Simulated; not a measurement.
# Be4Al4Fe4, PBE: a self-consistent calculation at fixed positions

Program: an electronic-structure code (development build), plane waves with its own PAW datasets. The cell is a known structure type with other elements put in, at an estimated volume. It was generated, and needn't be a real material.

## Input

Lengths are in Å, energies in eV and positions fractional. Keys for the starting density, mixing and convergence are left out.

```yaml
crystal:
  lattice:
    - [4.861932, 0.0, 0.0]
    - [0.0, 5.097532, 0.0]
    - [1.303887, 0.0, 5.100338]
  atoms:
    - { symbol: Be, position: [0.68802, 0.39152, 0.392] }
    - { symbol: Be, position: [0.81198, 0.89152, 0.108] }
    - { symbol: Be, position: [0.31198, 0.60848, 0.608] }
    - { symbol: Be, position: [0.18802, 0.10848, 0.892] }
    - { symbol: Al, position: [0.23485, 0.54156, 0.08928] }
    - { symbol: Al, position: [0.26515, 0.04156, 0.41072] }
    - { symbol: Al, position: [0.76515, 0.45844, 0.91072] }
    - { symbol: Al, position: [0.73485, 0.95844, 0.58928] }
    - { symbol: Fe, position: [0.95138, 0.19521, 0.1993] }
    - { symbol: Fe, position: [0.54862, 0.69521, 0.3007] }
    - { symbol: Fe, position: [0.04862, 0.80479, 0.8007] }
    - { symbol: Fe, position: [0.45138, 0.30479, 0.6993] }
kpoints:
  mp_grid: { grid: [4, 4, 4], shift: [0.5, 0.5, 0.0] }
magnetization:
  spin_polarized: false
scf:
  occupations: { method: fermi_dirac }
  lower_state_search: "off"
hamiltonian:
  pseudopotentials: { kind: paw }
  xc: pbe
basis:
  ecutwfc: 420
```

## Result

- Free energy: -20428.0946 eV per cell, -1702.3412 eV per atom (its zero depends on the PAW datasets)
- Energy extrapolated to zero smearing: -20427.9605 eV per cell
- Valence electrons: 84
- k-points at the start of the run: 16
- Spin: not polarised

Electrons near each atom are the smooth valence density's integral over a sphere (radii in Å: Be 1.31, Al 1.40, Fe 1.40). The spheres may overlap, only waves up to 11 Å⁻¹ are summed, and the values aren't ionic charges.

| Atom | Electrons |
|---|---|
| Be 1 | 4.58 |
| Be 2 | 4.58 |
| Be 3 | 4.58 |
| Be 4 | 4.58 |
| Al 5 | 2.75 |
| Al 6 | 2.75 |
| Al 7 | 2.75 |
| Al 8 | 2.75 |
| Fe 9 | 16.97 |
| Fe 10 | 16.97 |
| Fe 11 | 16.97 |
| Fe 12 | 16.97 |

Long-wave Fourier components of the smooth valence density, as its integral over the cell times exp(-iG·r), in electrons:

| h k l | d, Å | Re | Im |
|---|---|---|---|
| 1 0 1 | 3.987 | 32.4 | 0.00 |
| 0 1 1 | 3.606 | 4.48 | 0.00 |
| 0 1 -1 | 3.606 | 4.48 | 0.00 |
| 1 1 0 | 3.459 | 16.8 | 0.00 |
| 1 -1 0 | 3.459 | 16.8 | 0.00 |
| 1 1 1 | 3.141 | -36.8 | 0.00 |
| 1 -1 1 | 3.141 | 36.8 | 0.00 |
| 1 0 -1 | 3.099 | 1.34 | 0.00 |
| 1 1 -1 | 2.648 | 39.3 | 0.00 |
| 1 -1 -1 | 2.648 | -39.3 | 0.00 |
| 0 0 2 | 2.550 | -32.6 | 0.00 |
| 0 2 0 | 2.549 | -31.1 | 0.00 |
| 2 0 0 | 2.355 | 31.1 | 0.00 |
| 0 1 2 | 2.281 | -20.8 | 0.00 |

This state isn't known to be the ground state.
